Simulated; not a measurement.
# Au2Ca2Sb2O4Os, PBE: a self-consistent calculation at fixed positions

Program: an electronic-structure code (development build), plane waves with its own PAW datasets. The cell is a stack of two films. It was generated, and needn't be a real material.

## Input

Lengths are in Å, energies in eV and positions fractional. Keys for the starting density, mixing and convergence are left out.

```yaml
crystal:
  lattice:
    - [4.895589, 0.107612, -0.031724]
    - [2.16825, -4.366747, -0.000724]
    - [-0.081311, -0.039681, 12.025013]
  atoms:
    - { symbol: Au, position: [0.452228, 0.551615, 0.081588] }
    - { symbol: Au, position: [0.77938, 0.896016, 0.378936] }
    - { symbol: Ca, position: [0.126701, 0.214618, 0.530453] }
    - { symbol: Ca, position: [0.112279, 0.217568, 0.226111] }
    - { symbol: Sb, position: [0.460872, 0.546503, 0.378548] }
    - { symbol: Sb, position: [0.786978, 0.895449, 0.072469] }
    - { symbol: O, position: [0.391831, 0.29278, 0.908407] }
    - { symbol: O, position: [0.191058, 0.918676, 0.819773] }
    - { symbol: O, position: [0.913738, 0.491211, 0.756112] }
    - { symbol: O, position: [0.482814, 0.168624, 0.681517] }
    - { symbol: Os, position: [0.247632, 0.217746, 0.796876] }
kpoints:
  mp_grid: { grid: [4, 4, 2], shift: [0.5, 0.5, 0.5] }
magnetization:
  spin_polarized: false
scf:
  occupations: { method: fermi_dirac, width: 0.1418 }
  lower_state_search: "off"
hamiltonian:
  pseudopotentials: { kind: paw }
  xc: pbe
basis:
  ecutwfc: 420
```

## Result

- Free energy: -56553.3755 eV per cell, -5141.2160 eV per atom (its zero depends on the PAW datasets)
- Energy extrapolated to zero smearing: -56553.1965 eV per cell
- Valence electrons: 128
- k-points at the start of the run: 16
- Spin: not polarised

Electrons near each atom are the smooth valence density's integral over a sphere (radii in Å: Au 1.40, Ca 1.40, Sb 1.40, O 0.95, Os 1.40). The spheres may overlap, only waves up to 11 Å⁻¹ are summed, and the values aren't ionic charges.

| Atom | Electrons |
|---|---|
| Au 1 | 17.75 |
| Au 2 | 17.79 |
| Ca 3 | 8.32 |
| Ca 4 | 8.36 |
| Sb 5 | 13.10 |
| Sb 6 | 13.01 |
| O 7 | 5.89 |
| O 8 | 5.87 |
| O 9 | 5.78 |
| O 10 | 5.71 |
| Os 11 | 17.70 |

Long-wave Fourier components of the smooth valence density, as its integral over the cell times exp(-iG·r), in electrons:

| h k l | d, Å | Re | Im |
|---|---|---|---|
| 0 0 1 | 12.024 | 7.04 | -11.2 |
| 0 0 2 | 6.012 | -3.97 | 12.6 |
| 1 0 0 | 4.432 | -12.5 | -8.72 |
| 0 1 0 | 4.413 | 1.62 | -8.50 |
| 1 0 -1 | 4.179 | -30.0 | -12.4 |
| 0 1 1 | 4.151 | 17.4 | 6.44 |
| 1 0 1 | 4.139 | 13.7 | 0.31 |
| 0 1 -1 | 4.135 | -29.4 | -1.15 |
| 1 1 0 | 4.124 | -8.82 | 10.7 |
| 0 0 3 | 4.008 | 0.43 | -44.0 |
| 1 1 -1 | 3.911 | -3.09 | 24.3 |
| 1 1 1 | 3.892 | 15.8 | -15.9 |
| 1 0 -2 | 3.593 | -12.0 | 11.3 |
| 0 1 2 | 3.568 | -5.07 | 20.3 |

This state isn't known to be the ground state.
